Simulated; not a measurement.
# Y4Au4S4, a composed functional: a self-consistent calculation at fixed positions

Program: an electronic-structure code (development build), plane waves with its own PAW datasets. The cell is a known structure type with other elements put in, at an estimated volume. It was generated, and needn't be a real material.

## Input

Lengths are in Å, energies in eV and positions fractional. Keys for the starting density, mixing and convergence are left out.

```yaml
crystal:
  lattice:
    - [4.280968, 0.0, 0.0]
    - [-2.140484, 3.707432, 0.0]
    - [0.0, 0.0, 17.592862]
  atoms:
    - { symbol: "Y", position: [0.0, 0.0, 0.0] }
    - { symbol: "Y", position: [0.0, 0.0, 0.5] }
    - { symbol: Au, position: [0.0, 0.0, 0.25] }
    - { symbol: Au, position: [0.0, 0.0, 0.75] }
    - { symbol: "Y", position: [0.3333, 0.6667, 0.25] }
    - { symbol: "Y", position: [0.6666, 0.3333, 0.75] }
    - { symbol: Au, position: [0.3333, 0.6667, 0.75] }
    - { symbol: Au, position: [0.6666, 0.3333, 0.25] }
    - { symbol: S, position: [0.3333, 0.6667, 0.0852] }
    - { symbol: S, position: [0.6666, 0.3333, 0.5852] }
    - { symbol: S, position: [0.3333, 0.6667, 0.4148] }
    - { symbol: S, position: [0.6667, 0.3334, 0.9148] }
kpoints:
  mp_grid: { grid: [5, 5, 1], shift: [0.0, 0.0, 0.5] }
magnetization:
  spin_polarized: false
scf:
  occupations: { method: fermi_dirac }
  lower_state_search: "off"
hamiltonian:
  pseudopotentials: { kind: paw }
  xc: { exchange: { b88: 0.35, rpw86: 0.65 }, correlation: pbesol }
basis:
  ecutwfc: 420
```

## Result

- Free energy: -72131.1990 eV per cell, -6010.9332 eV per atom (its zero depends on the PAW datasets)
- Energy extrapolated to zero smearing: -72131.1838 eV per cell
- Valence electrons: 144
- k-points at the start of the run: 13
- Spin: not polarised

Electrons near each atom are the smooth valence density's integral over a sphere (radii in Å: Y 1.40, Au 1.40, S 1.32). The spheres may overlap, only waves up to 11 Å⁻¹ are summed, and the values aren't ionic charges.

| Atom | Electrons |
|---|---|
| Y 1 | 8.65 |
| Y 2 | 8.65 |
| Au 3 | 18.64 |
| Au 4 | 18.64 |
| Y 5 | 9.89 |
| Y 6 | 9.89 |
| Au 7 | 18.63 |
| Au 8 | 18.63 |
| S 9 | 5.32 |
| S 10 | 5.32 |
| S 11 | 5.32 |
| S 12 | 5.32 |

Long-wave Fourier components of the smooth valence density, as its integral over the cell times exp(-iG·r), in electrons:

| h k l | d, Å | Re | Im |
|---|---|---|---|
| 0 0 2 | 8.796 | -61.0 | 0.00 |
| 0 0 4 | 4.398 | 80.3 | 0.00 |
| 0 1 0 | 3.707 | 12.6 | 0.00 |
| 1 0 0 | 3.707 | 12.6 | -0.01 |
| 1 -1 0 | 3.707 | 12.6 | -0.01 |
| 0 1 1 | 3.628 | -6.12 | 0.00 |
| 0 1 -1 | 3.628 | 6.12 | 0.00 |
| 1 0 1 | 3.628 | 6.12 | 0.00 |
| 1 0 -1 | 3.628 | -6.12 | 0.00 |
| 1 -1 1 | 3.628 | -6.12 | 0.00 |
| 1 -1 -1 | 3.628 | 6.12 | 0.00 |
| 0 1 2 | 3.416 | 1.73 | 0.00 |
| 0 1 -2 | 3.416 | 1.73 | 0.00 |
| 1 0 2 | 3.416 | 1.74 | 0.01 |

This state isn't known to be the ground state.
